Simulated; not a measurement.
# CsO2Cu3, BLYP +U with spin-orbit coupling: a self-consistent calculation at fixed positions

Program: an electronic-structure code (development build), plane waves with its own PAW datasets. The cell is strained, with displaced atoms. It was generated, and needn't be a real material.

## Input

Lengths are in Å, energies in eV and positions fractional. Keys for the starting density, mixing and convergence are left out.

```yaml
crystal:
  lattice:
    - [2.648117, 4.677134, -0.057078]
    - [-2.679797, 4.695424, -0.027256]
    - [-0.030913, -0.050471, 5.608113]
  atoms:
    - { symbol: Cs, position: [0.00795, 0.004208, 0.498798] }
    - { symbol: O, position: [0.335547, 0.334897, 0.184212] }
    - { symbol: O, position: [0.654714, 0.677877, 0.803785] }
    - { symbol: Cu, position: [0.494002, 0.001275, 0.997583], spin: 1, spin_axis: [-0.00551, -0.009, 0.99994] }
    - { symbol: Cu, position: [0.498804, 0.498607, 0.992741], spin: 1, spin_axis: [-0.00551, -0.009, 0.99994] }
    - { symbol: Cu, position: [0.995732, 0.503426, 0.002849], spin: 1, spin_axis: [-0.00551, -0.009, 0.99994] }
kpoints:
  mp_grid: { grid: [4, 4, 3], shift: [0.5, 0.0, 0.5] }
magnetization:
  noncollinear: true
  spin_orbit: true
scf:
  occupations: { method: fermi_dirac }
hamiltonian:
  pseudopotentials: { kind: paw_fr }
  xc: blyp
  hubbard:
    projectors: all-electron-ortho-atomic
    sites: [{ species: Cu, l: d, u_eff: 6.53 }]
basis:
  ecutwfc: 420
```

## Result

- Free energy: -26734.1468 eV per cell, -4455.6911 eV per atom (its zero depends on the PAW datasets)
- Energy extrapolated to zero smearing: -26734.1468 eV per cell
- Valence electrons: 78
- k-points at the start of the run: 48
- Spin: spinor wavefunctions, with every site's spin moment under 0.01 μB

Electrons near each atom are the smooth valence density's integral over a sphere (radii in Å: Cs 1.40, O 0.95, Cu 1.40). The spheres may overlap, only waves up to 11 Å⁻¹ are summed, and the values aren't ionic charges.

| Atom | Electrons |
|---|---|
| Cs 1 | 6.68 |
| O 2 | 5.64 |
| O 3 | 5.62 |
| Cu 4 | 19.04 |
| Cu 5 | 18.89 |
| Cu 6 | 18.96 |

Eigenvalues of the Hubbard occupation matrices (spin and orbital together):

- Cu 4 3d: 0.89 0.89 1.00 1.00 1.00 1.00 1.00 1.00 1.00 1.00
- Cu 5 3d: 0.90 0.90 1.00 1.00 1.00 1.00 1.00 1.00 1.00 1.00
- Cu 6 3d: 0.90 0.90 1.00 1.00 1.00 1.00 1.00 1.00 1.00 1.00

Long-wave Fourier components of the smooth valence density, as the integral over the cell of the density times exp(-iG·r), in electrons:

| h k l | d, Å | Re | Im |
|---|---|---|---|
| 0 0 1 | 5.607 | 50.0 | 0.86 |
| 1 1 0 | 4.686 | -16.7 | -0.69 |
| 0 1 0 | 4.645 | -16.5 | 0.15 |
| 1 0 0 | 4.618 | -17.2 | -0.75 |
| 1 1 -1 | 3.628 | -29.6 | -0.24 |
| 1 0 -1 | 3.598 | -13.8 | 1.13 |
| 0 1 1 | 3.579 | -29.4 | -0.02 |
| 0 1 -1 | 3.576 | -13.2 | -0.09 |
| 1 1 1 | 3.564 | -13.3 | 0.91 |
| 1 0 1 | 3.532 | -29.0 | -2.00 |
| 0 0 2 | 2.804 | 38.6 | 0.78 |
| 1 2 0 | 2.703 | -3.32 | -1.53 |
| 2 1 0 | 2.687 | -3.40 | 0.03 |
| 1 -1 0 | 2.664 | -3.39 | -0.79 |

This state isn't known to be the ground state.
